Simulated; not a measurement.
# W2Cu2O8, PBE +U: a self-consistent calculation at fixed positions

Program: an electronic-structure code (development build), plane waves with its own PAW datasets. The cell matches entry 4000808 of the Crystallography Open Database, at 1.009 times its volume per atom.

## Input

Lengths are in Å, energies in eV and positions fractional. Keys for the starting density, mixing and convergence are left out.

```yaml
crystal:
  lattice:
    - [4.70840113, 0.0, 0.0]
    - [0.71985887, 5.80417995, 0.0]
    - [-0.2039204, -0.11572939, 4.88429175]
  atoms:
    - { symbol: W, position: [0.02109, 0.17346, 0.25401] }
    - { symbol: W, position: [0.97891, 0.82654, 0.74599] }
    - { symbol: Cu, position: [0.4956, 0.6596, 0.2456] }
    - { symbol: Cu, position: [0.5044, 0.3404, 0.7544] }
    - { symbol: O, position: [0.251, 0.3543, 0.426] }
    - { symbol: O, position: [0.749, 0.6457, 0.574] }
    - { symbol: O, position: [0.217, 0.8825, 0.43] }
    - { symbol: O, position: [0.783, 0.1175, 0.57] }
    - { symbol: O, position: [0.734, 0.3803, 0.096] }
    - { symbol: O, position: [0.266, 0.6197, 0.904] }
    - { symbol: O, position: [0.783, 0.9075, 0.053] }
    - { symbol: O, position: [0.217, 0.0925, 0.947] }
kpoints:
  mp_grid: { grid: [4, 3, 4], shift: [0.0, 0.0, 0.0] }
magnetization:
  spin_polarized: true
scf:
  occupations: { method: fermi_dirac }
hamiltonian:
  pseudopotentials: { kind: paw }
  xc: pbe
  hubbard:
    projectors: all-electron-ortho-atomic
    sites: [{ species: Cu, l: d, u: 3.39, j: 0.43 }]
basis:
  ecutwfc: 420
```

## Result

- Free energy: -38557.6332 eV per cell, -3213.1361 eV per atom (its zero depends on the PAW datasets)
- Energy extrapolated to zero smearing: -38557.6324 eV per cell
- Valence electrons: 114
- k-points at the start of the run: 26 (the crystal's symmetry wasn't imposed)
- Spin: collinear
- Total spin moment of the cell: about 0.0 μB

Electrons near each atom are the smooth valence density's integral over a sphere (radii in Å: W 1.40, Cu 1.40, O 0.95). The spheres may overlap, only waves up to 11 Å⁻¹ are summed, and the values aren't ionic charges. The spin moments are the program's own, from other spheres that don't overlap.

| Atom | Electrons | Spin moment, μB |
|---|---|---|
| W 1 | 13.62 | 0.00 |
| W 2 | 13.62 | 0.00 |
| Cu 3 | 18.82 | -0.65 |
| Cu 4 | 18.82 | 0.65 |
| O 5 | 5.78 | 0.04 |
| O 6 | 5.78 | -0.04 |
| O 7 | 5.78 | -0.05 |
| O 8 | 5.78 | 0.05 |
| O 9 | 5.76 | 0.01 |
| O 10 | 5.76 | -0.01 |
| O 11 | 5.78 | 0.00 |
| O 12 | 5.78 | 0.00 |

Long-wave Fourier components of the smooth valence density, as its integral over the cell times exp(-iG·r), in electrons:

| h k l | d, Å | Re | Im |
|---|---|---|---|
| 0 1 0 | 5.803 | -5.59 | 0.00 |
| 0 0 1 | 4.884 | 0.10 | 0.00 |
| 1 0 0 | 4.669 | -9.93 | 0.00 |
| 1 1 0 | 3.876 | 27.9 | 0.00 |
| 0 1 -1 | 3.781 | -8.16 | 0.00 |
| 0 1 1 | 3.694 | 8.19 | 0.00 |
| 1 0 -1 | 3.442 | 0.96 | 0.00 |
| 1 -1 0 | 3.438 | 28.7 | 0.00 |
| 1 0 1 | 3.312 | -4.62 | 0.00 |
| 1 1 -1 | 3.109 | 41.0 | 0.00 |
| 1 1 1 | 2.968 | -34.8 | 0.00 |
| 0 2 0 | 2.901 | -17.2 | 0.00 |
| 1 -1 -1 | 2.831 | -32.7 | 0.00 |
| 1 -1 1 | 2.793 | 31.4 | 0.00 |

This state isn't known to be the ground state.
